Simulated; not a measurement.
# Au4Ba2P8, a composed functional: a self-consistent calculation at fixed positions

Program: an electronic-structure code (development build), plane waves with its own PAW datasets. The cell is strained, with displaced atoms. It was generated, and needn't be a real material.

## Input

Lengths are in Å, energies in eV and positions fractional. Keys for the starting density, mixing and convergence are left out.

```yaml
crystal:
  lattice:
    - [-3.260101, 4.428769, 0.007755]
    - [3.308497, 0.054674, 11.146885]
    - [3.352399, 4.496607, 0.009095]
  atoms:
    - { symbol: Au, position: [0.33571, 0.588318, 0.897702] }
    - { symbol: Au, position: [0.968068, 0.927178, 0.283978] }
    - { symbol: Au, position: [0.759571, 0.441376, 0.002706] }
    - { symbol: Au, position: [0.066373, 0.080419, 0.751505] }
    - { symbol: Ba, position: [0.086125, 0.290597, 0.139419] }
    - { symbol: Ba, position: [0.976758, 0.762781, 0.864457] }
    - { symbol: P, position: [0.101452, 0.577921, 0.410552] }
    - { symbol: P, position: [0.494062, 0.59956, 0.548205] }
    - { symbol: P, position: [0.470264, 0.884578, 0.526608] }
    - { symbol: P, position: [0.424273, 0.915496, 0.085736] }
    - { symbol: P, position: [0.922887, 0.394035, 0.567337] }
    - { symbol: P, position: [0.527733, 0.39383, 0.48583] }
    - { symbol: P, position: [0.460566, 0.113662, 0.550587] }
    - { symbol: P, position: [0.5993, 0.087429, 0.862627] }
kpoints:
  mp_grid: { grid: [4, 2, 4], shift: [0.5, 0.0, 0.5] }
magnetization:
  spin_polarized: false
scf:
  occupations: { method: fermi_dirac, width: 0.0162 }
  lower_state_search: "off"
hamiltonian:
  pseudopotentials: { kind: paw }
  xc: { exchange: r2scan, correlation: pbe }
basis:
  ecutwfc: 500
```

## Result

- Free energy: -70648.3655 eV per cell, -5046.3118 eV per atom (its zero depends on the PAW datasets)
- Energy extrapolated to zero smearing: -70648.3655 eV per cell
- Valence electrons: 136
- k-points at the start of the run: 16
- Spin: not polarised

Electrons near each atom are the smooth valence density's integral over a sphere (radii in Å: Au 1.40, Ba 1.40, P 1.39). The spheres may overlap, only waves up to 11 Å⁻¹ are summed, and the values aren't ionic charges.

| Atom | Electrons |
|---|---|
| Au 1 | 18.38 |
| Au 2 | 17.84 |
| Au 3 | 17.89 |
| Au 4 | 18.18 |
| Ba 5 | 7.39 |
| Ba 6 | 7.39 |
| P 7 | 4.58 |
| P 8 | 5.81 |
| P 9 | 4.33 |
| P 10 | 4.68 |
| P 11 | 4.80 |
| P 12 | 4.40 |
| P 13 | 5.16 |
| P 14 | 5.01 |

Long-wave Fourier components of the smooth valence density, as its integral over the cell times exp(-iG·r), in electrons:

| h k l | d, Å | Re | Im |
|---|---|---|---|
| 0 1 0 | 11.146 | -1.91 | 1.69 |
| 0 2 0 | 5.573 | 34.6 | 0.55 |
| 0 1 1 | 5.220 | -15.8 | -3.69 |
| 0 0 1 | 5.213 | 19.3 | 12.4 |
| 1 0 0 | 5.122 | 21.1 | -4.44 |
| 1 -1 0 | 5.118 | 13.6 | -1.31 |
| 1 0 1 | 4.462 | 12.8 | -3.86 |
| 0 2 1 | 4.355 | 41.7 | 1.25 |
| 0 1 -1 | 4.345 | -22.3 | 4.66 |
| 1 1 0 | 4.298 | 29.3 | -9.48 |
| 1 -2 0 | 4.290 | 29.3 | -6.12 |
| 1 1 1 | 4.148 | 18.3 | -0.97 |
| 1 -1 1 | 4.137 | -13.2 | -0.74 |
| 0 3 0 | 3.715 | 0.26 | 0.22 |

This state isn't known to be the ground state.
